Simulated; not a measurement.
# TaScO3, r2SCAN: a self-consistent calculation at fixed positions

Program: an electronic-structure code (development build), plane waves with its own PAW datasets. The cell is a known structure type with other elements put in, at an estimated volume. It was generated, and needn't be a real material.

## Input

Lengths are in Å, energies in eV and positions fractional. Keys for the starting density, mixing and convergence are left out.

```yaml
crystal:
  lattice:
    - [3.945113, 0.0, 0.0]
    - [0.0, 3.945113, 0.0]
    - [0.0, 0.0, 3.945113]
  atoms:
    - { symbol: Ta, position: [0.5, 0.5, 0.5] }
    - { symbol: Sc, position: [0.0, 0.0, 0.0] }
    - { symbol: O, position: [0.5, 0.5, 0.0] }
    - { symbol: O, position: [0.0, 0.5, 0.5] }
    - { symbol: O, position: [0.5, 0.0, 0.5] }
kpoints:
  mp_grid: { grid: [5, 5, 5], shift: [0.0, 0.0, 0.0] }
magnetization:
  spin_polarized: false
scf:
  occupations: { method: cold, width: 0.0477 }
  lower_state_search: "off"
hamiltonian:
  pseudopotentials: { kind: paw }
  xc: r2scan
basis:
  ecutwfc: 500
```

## Result

- Free energy: -13795.1776 eV per cell, -2759.0355 eV per atom (its zero depends on the PAW datasets)
- Energy extrapolated to zero smearing: -13795.1770 eV per cell
- Valence electrons: 42
- k-points at the start of the run: 10
- Spin: not polarised

Electrons near each atom are the smooth valence density's integral over a sphere (radii in Å: Ta 1.40, Sc 1.40, O 0.95). The spheres may overlap, only waves up to 11 Å⁻¹ are summed, and the values aren't ionic charges.

| Atom | Electrons |
|---|---|
| Ta 1 | 12.20 |
| Sc 2 | 9.26 |
| O 3 | 5.83 |
| O 4 | 5.83 |
| O 5 | 5.83 |

Long-wave Fourier components of the smooth valence density, as its integral over the cell times exp(-iG·r), in electrons:

| h k l | d, Å | Re | Im |
|---|---|---|---|
| 0 0 1 | 3.945 | -5.95 | 0.00 |
| 0 1 0 | 3.945 | -5.95 | 0.00 |
| 1 0 0 | 3.945 | -5.95 | 0.00 |
| 0 1 1 | 2.790 | 7.61 | 0.00 |
| 0 1 -1 | 2.790 | 7.61 | 0.00 |
| 1 0 1 | 2.790 | 7.61 | 0.00 |
| 1 0 -1 | 2.790 | 7.61 | 0.00 |
| 1 1 0 | 2.790 | 7.61 | 0.00 |
| 1 -1 0 | 2.790 | 7.61 | 0.00 |
| 1 1 1 | 2.278 | 11.1 | 0.00 |
| 1 1 -1 | 2.278 | 11.1 | 0.00 |
| 1 -1 1 | 2.278 | 11.1 | 0.00 |
| 1 -1 -1 | 2.278 | 11.1 | 0.00 |
| 0 0 2 | 1.973 | 16.5 | 0.00 |

This state isn't known to be the ground state.
